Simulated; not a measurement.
# O14Pt6SrB2Sn, a composed functional: a self-consistent calculation at fixed positions

Program: an electronic-structure code (development build), plane waves with its own PAW datasets. The cell is a stack of two films. It was generated, and needn't be a real material.

## Input

Lengths are in Å, energies in eV and positions fractional. Keys for the starting density, mixing and convergence are left out.

```yaml
crystal:
  lattice:
    - [5.161901, 0.015723, 0.003296]
    - [2.145855, 4.699312, 0.013369]
    - [0.010007, 0.04023, 15.447578]
  atoms:
    - { symbol: O, position: [0.683449, 0.273976, 0.079397] }
    - { symbol: O, position: [0.166006, 0.779106, 0.397435] }
    - { symbol: O, position: [0.919625, 0.52404, 0.240331] }
    - { symbol: O, position: [0.412258, 0.043962, 0.558775] }
    - { symbol: O, position: [0.4004, 0.05024, 0.236628] }
    - { symbol: O, position: [0.92837, 0.545384, 0.558111] }
    - { symbol: O, position: [0.183194, 0.770812, 0.081104] }
    - { symbol: O, position: [0.662134, 0.294635, 0.397776] }
    - { symbol: Pt, position: [0.411576, 0.524034, 0.241021] }
    - { symbol: Pt, position: [0.901587, 0.041833, 0.558142] }
    - { symbol: Pt, position: [0.177751, 0.283406, 0.079379] }
    - { symbol: Pt, position: [0.653368, 0.785097, 0.400824] }
    - { symbol: Pt, position: [0.91081, 0.027129, 0.237653] }
    - { symbol: Pt, position: [0.420632, 0.543693, 0.556046] }
    - { symbol: Sr, position: [0.647197, 0.187594, 0.843712] }
    - { symbol: O, position: [0.175931, 0.240485, 0.767973] }
    - { symbol: O, position: [0.036867, 0.766321, 0.760858] }
    - { symbol: O, position: [0.662493, 0.631449, 0.762163] }
    - { symbol: O, position: [0.089767, 0.153289, 0.927717] }
    - { symbol: O, position: [0.225787, 0.667837, 0.923189] }
    - { symbol: O, position: [0.5863, 0.789434, 0.92642] }
    - { symbol: B, position: [0.969376, 0.544585, 0.784693] }
    - { symbol: B, position: [0.295129, 0.874561, 0.916707] }
    - { symbol: Sn, position: [0.312366, 0.869372, 0.688291] }
kpoints:
  mp_grid: { grid: [4, 4, 2], shift: [0.0, 0.0, 0.0] }
magnetization:
  spin_polarized: false
scf:
  occupations: { method: fermi_dirac }
  lower_state_search: "off"
hamiltonian:
  pseudopotentials: { kind: paw }
  xc: { exchange: b88, correlation: none }
basis:
  ecutwfc: 420
```

## Result

- Free energy: -92203.7676 eV per cell, -3841.8237 eV per atom (its zero depends on the PAW datasets)
- Energy extrapolated to zero smearing: -92203.2844 eV per cell
- Valence electrons: 222
- k-points at the start of the run: 20
- Spin: not polarised

Electrons near each atom are the smooth valence density's integral over a sphere (radii in Å: O 0.95, Pt 1.40, Sr 1.40, B 1.15, Sn 1.40). The spheres may overlap, only waves up to 11 Å⁻¹ are summed, and the values aren't ionic charges.

| Atom | Electrons |
|---|---|
| O 1 | 5.20 |
| O 2 | 5.23 |
| O 3 | 5.26 |
| O 4 | 5.35 |
| O 5 | 5.27 |
| O 6 | 5.27 |
| O 7 | 5.19 |
| O 8 | 5.24 |
| Pt 9 | 16.34 |
| Pt 10 | 16.52 |
| Pt 11 | 16.17 |
| Pt 12 | 16.23 |
| Pt 13 | 16.33 |
| Pt 14 | 16.60 |
| Sr 15 | 8.00 |
| O 16 | 5.75 |
| O 17 | 5.89 |
| O 18 | 5.79 |
| O 19 | 5.69 |
| O 20 | 5.78 |
| O 21 | 5.68 |
| B 22 | 4.31 |
| B 23 | 5.77 |
| Sn 24 | 12.37 |

Long-wave Fourier components of the smooth valence density, as its integral over the cell times exp(-iG·r), in electrons:

| h k l | d, Å | Re | Im |
|---|---|---|---|
| 0 0 1 | 15.447 | -18.0 | -11.3 |
| 0 0 2 | 7.724 | -6.88 | -13.0 |
| 0 0 3 | 5.149 | -16.6 | 23.3 |
| 0 1 0 | 4.693 | 7.60 | 12.1 |
| 1 0 0 | 4.689 | -3.48 | -13.3 |
| 0 1 1 | 4.497 | -12.6 | -17.6 |
| 1 0 -1 | 4.488 | 4.26 | -21.8 |
| 1 0 1 | 4.486 | 21.6 | -19.8 |
| 0 1 -1 | 4.484 | 5.74 | -29.4 |
| 1 1 0 | 4.348 | 28.6 | -3.35 |
| 1 1 1 | 4.190 | -0.49 | -8.86 |
| 1 1 -1 | 4.181 | -27.5 | 1.50 |
| 0 1 2 | 4.020 | -19.0 | -2.93 |
| 1 0 -2 | 4.010 | 22.1 | 11.4 |

This state isn't known to be the ground state.
